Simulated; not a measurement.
# Y2CuWO6, r2SCAN: a self-consistent calculation at fixed positions

Program: an electronic-structure code (development build), plane waves with its own PAW datasets. The cell is a known structure type with other elements put in, then strained and with its atoms displaced. It was generated, and needn't be a real material.

## Input

Lengths are in Å, energies in eV and positions fractional. Keys for the starting density, mixing and convergence are left out.

```yaml
crystal:
  lattice:
    - [0.002662, 5.426028, 0.049963]
    - [5.500278, 0.002662, 0.099187]
    - [2.674495, 2.675571, -4.124826]
  atoms:
    - { symbol: "Y", position: [0.738744, 0.243845, 0.505506] }
    - { symbol: "Y", position: [0.233106, 0.731709, 0.510131] }
    - { symbol: Cu, position: [0.996001, 0.013675, 0.995273] }
    - { symbol: W, position: [0.500256, 0.503367, 0.008755] }
    - { symbol: O, position: [0.24544, 0.274809, 0.982163] }
    - { symbol: O, position: [0.275864, 0.771008, 0.998831] }
    - { symbol: O, position: [0.767615, 0.728047, 0.995792] }
    - { symbol: O, position: [0.721898, 0.235241, 0.012216] }
    - { symbol: O, position: [0.28071, 0.28397, 0.445488] }
    - { symbol: O, position: [0.71224, 0.725295, 0.554381] }
kpoints:
  mp_grid: { grid: [4, 4, 4], shift: [0.0, 0.0, 0.5] }
magnetization:
  spin_polarized: false
scf:
  occupations: { method: fermi_dirac, width: 0.1499 }
  lower_state_search: "off"
hamiltonian:
  pseudopotentials: { kind: paw }
  xc: r2scan
basis:
  ecutwfc: 500
```

## Result

- Free energy: -28166.1345 eV per cell, -2816.6134 eV per atom (its zero depends on the PAW datasets)
- Energy extrapolated to zero smearing: -28165.9596 eV per cell
- Valence electrons: 91
- k-points at the start of the run: 32
- Spin: not polarised

Electrons near each atom are the smooth valence density's integral over a sphere (radii in Å: Y 1.40, Cu 1.40, W 1.40, O 0.95). The spheres may overlap, only waves up to 11 Å⁻¹ are summed, and the values aren't ionic charges.

| Atom | Electrons |
|---|---|
| Y 1 | 8.55 |
| Y 2 | 8.55 |
| Cu 3 | 19.18 |
| W 4 | 13.97 |
| O 5 | 5.76 |
| O 6 | 5.78 |
| O 7 | 5.81 |
| O 8 | 5.80 |
| O 9 | 5.81 |
| O 10 | 5.76 |

Long-wave Fourier components of the smooth valence density, as its integral over the cell times exp(-iG·r), in electrons:

| h k l | d, Å | Re | Im |
|---|---|---|---|
| 0 1 0 | 4.678 | 3.61 | -1.21 |
| 1 0 0 | 4.595 | 3.51 | 0.36 |
| 0 1 1 | 4.524 | 4.99 | -0.28 |
| 1 0 1 | 4.519 | 5.11 | 1.47 |
| 0 0 1 | 4.197 | 23.1 | 1.03 |
| 1 1 1 | 3.862 | 22.0 | -3.50 |
| 1 -1 0 | 3.861 | 21.9 | 1.73 |
| 1 1 0 | 2.898 | 22.6 | 1.04 |
| 1 -1 1 | 2.859 | 22.1 | 1.34 |
| 1 -1 -1 | 2.824 | 22.3 | 0.42 |
| 1 1 2 | 2.789 | 21.7 | -1.68 |
| 0 2 1 | 2.749 | 21.5 | -1.94 |
| 2 0 1 | 2.713 | 21.4 | 2.57 |
| 0 1 -1 | 2.531 | 11.6 | -1.68 |

This state isn't known to be the ground state.
